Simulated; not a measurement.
# I2H2Pt2, PBE: a self-consistent calculation at fixed positions

Program: an electronic-structure code (development build), plane waves with its own PAW datasets. The cell is a known structure type with other elements put in, then strained and with its atoms displaced. It was generated, and needn't be a real material.

## Input

Lengths are in Å, energies in eV and positions fractional. Keys for the starting density, mixing and convergence are left out.

```yaml
crystal:
  lattice:
    - [3.797508, -0.049442, -0.026246]
    - [-0.049442, 3.81007, -0.008899]
    - [-0.060227, -0.02042, 8.609486]
  atoms:
    - { symbol: I, position: [0.243761, 0.184152, 0.65267] }
    - { symbol: I, position: [0.740852, 0.783438, 0.355956] }
    - { symbol: H, position: [0.287883, 0.264085, 0.201672] }
    - { symbol: H, position: [0.789017, 0.75022, 0.786059] }
    - { symbol: Pt, position: [0.772462, 0.276852, 0.997885] }
    - { symbol: Pt, position: [0.214957, 0.768197, 0.988435] }
kpoints:
  mp_grid: { grid: [5, 5, 2], shift: [0.0, 0.0, 0.5] }
magnetization:
  spin_polarized: false
scf:
  occupations: { method: fermi_dirac }
  lower_state_search: "off"
hamiltonian:
  pseudopotentials: { kind: paw }
  xc: pbe
basis:
  ecutwfc: 420
```

## Result

- Free energy: -40097.6985 eV per cell, -6682.9497 eV per atom (its zero depends on the PAW datasets)
- Energy extrapolated to zero smearing: -40097.5773 eV per cell
- Valence electrons: 72
- k-points at the start of the run: 25
- Spin: not polarised

Electrons near each atom are the smooth valence density's integral over a sphere (radii in Å: I 1.40, H 0.66, Pt 1.40). The spheres may overlap, only waves up to 11 Å⁻¹ are summed, and the values aren't ionic charges.

| Atom | Electrons |
|---|---|
| I 1 | 14.89 |
| I 2 | 14.90 |
| H 3 | 0.41 |
| H 4 | 0.42 |
| Pt 5 | 16.79 |
| Pt 6 | 16.79 |

Long-wave Fourier components of the smooth valence density, as its integral over the cell times exp(-iG·r), in electrons:

| h k l | d, Å | Re | Im |
|---|---|---|---|
| 0 0 1 | 8.609 | 15.3 | 1.96 |
| 0 0 2 | 4.304 | 18.8 | 2.68 |
| 0 1 0 | 3.809 | 6.54 | 0.87 |
| 1 0 0 | 3.796 | 4.47 | 0.21 |
| 1 0 -1 | 3.492 | -13.1 | -1.71 |
| 0 1 -1 | 3.490 | -20.0 | -2.87 |
| 0 1 1 | 3.477 | 10.4 | 1.10 |
| 1 0 1 | 3.456 | 22.0 | 1.05 |
| 0 0 3 | 2.870 | 37.8 | 1.08 |
| 1 0 -2 | 2.867 | 21.5 | 1.63 |
| 0 1 -2 | 2.860 | 16.9 | 2.26 |
| 0 1 2 | 2.845 | -21.5 | -0.84 |
| 1 0 2 | 2.828 | -13.9 | 0.81 |
| 1 -1 0 | 2.725 | -0.75 | -4.64 |

This state isn't known to be the ground state.
